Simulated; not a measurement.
# Te4Sb2Ag2, PBE with spin-orbit coupling: a self-consistent calculation at fixed positions

Program: an electronic-structure code (development build), plane waves with its own PAW datasets. The cell is a known structure type with other elements put in, at an estimated volume, with no exact symmetry. It was generated, and needn't be a real material.

## Input

Lengths are in Å, energies in eV and positions fractional. Keys for the starting density, mixing and convergence are left out.

```yaml
crystal:
  lattice:
    - [4.34384023, -0.0438259, -6.04035367]
    - [0.00100699, 4.33551765, 0.03170124]
    - [4.37612557, 0.04583988, 6.06318306]
  atoms:
    - { symbol: Te, position: [0.001412, 0.996377, 0.007396] }
    - { symbol: Te, position: [0.503202, 0.996588, 0.498767] }
    - { symbol: Te, position: [0.998262, 0.504144, 0.496102] }
    - { symbol: Te, position: [0.49845, 0.502308, 0.002717] }
    - { symbol: Sb, position: [0.245756, 0.008641, 0.751024] }
    - { symbol: Sb, position: [0.754881, 0.991109, 0.255856] }
    - { symbol: Ag, position: [0.247023, 0.500065, 0.251027] }
    - { symbol: Ag, position: [0.753657, 0.490453, 0.754478] }
kpoints:
  mp_grid: { grid: [3, 4, 3], shift: [0.0, 0.0, 0.0] }
magnetization:
  noncollinear: true
  spin_orbit: true
scf:
  occupations: { method: fermi_dirac, width: 0.0857 }
hamiltonian:
  pseudopotentials: { kind: paw_fr }
  xc: pbe
basis:
  ecutwfc: 420
```

## Result

- Free energy: -56090.5423 eV per cell, -7011.3178 eV per atom (its zero depends on the PAW datasets)
- Energy extrapolated to zero smearing: -56090.4671 eV per cell
- Valence electrons: 132
- k-points at the start of the run: 19
- Spin: spinor wavefunctions, with every site's spin moment under 0.01 μB

Electrons near each atom are the smooth valence density's integral over a sphere (radii in Å: Te 1.40, Sb 1.40, Ag 1.40). The spheres may overlap, only waves up to 11 Å⁻¹ are summed, and the values aren't ionic charges.

| Atom | Electrons |
|---|---|
| Te 1 | 14.05 |
| Te 2 | 14.03 |
| Te 3 | 14.07 |
| Te 4 | 14.04 |
| Sb 5 | 12.95 |
| Sb 6 | 12.99 |
| Ag 7 | 17.90 |
| Ag 8 | 17.89 |

Long-wave Fourier components of the smooth valence density, as the integral over the cell of the density times exp(-iG·r), in electrons:

| h k l | d, Å | Re | Im |
|---|---|---|---|
| 0 0 1 | 7.093 | -0.03 | -1.36 |
| 1 0 0 | 7.057 | 1.48 | 0.17 |
| 1 0 -1 | 6.051 | 8.52 | -0.03 |
| 1 0 1 | 4.360 | -8.38 | -1.09 |
| 0 1 0 | 4.335 | -8.33 | 0.12 |
| 0 1 1 | 3.714 | 1.38 | -0.26 |
| 1 -1 0 | 3.708 | 0.25 | 0.02 |
| 0 1 -1 | 3.684 | -2.64 | -0.06 |
| 1 1 0 | 3.680 | -0.27 | 0.26 |
| 1 0 -2 | 3.669 | 0.03 | 0.41 |
| 2 0 -1 | 3.654 | 0.03 | 1.26 |
| 1 -1 -1 | 3.549 | -5.24 | 0.24 |
| 0 0 2 | 3.546 | -5.32 | 1.16 |
| 2 0 0 | 3.529 | -5.28 | 0.02 |

This state isn't known to be the ground state.
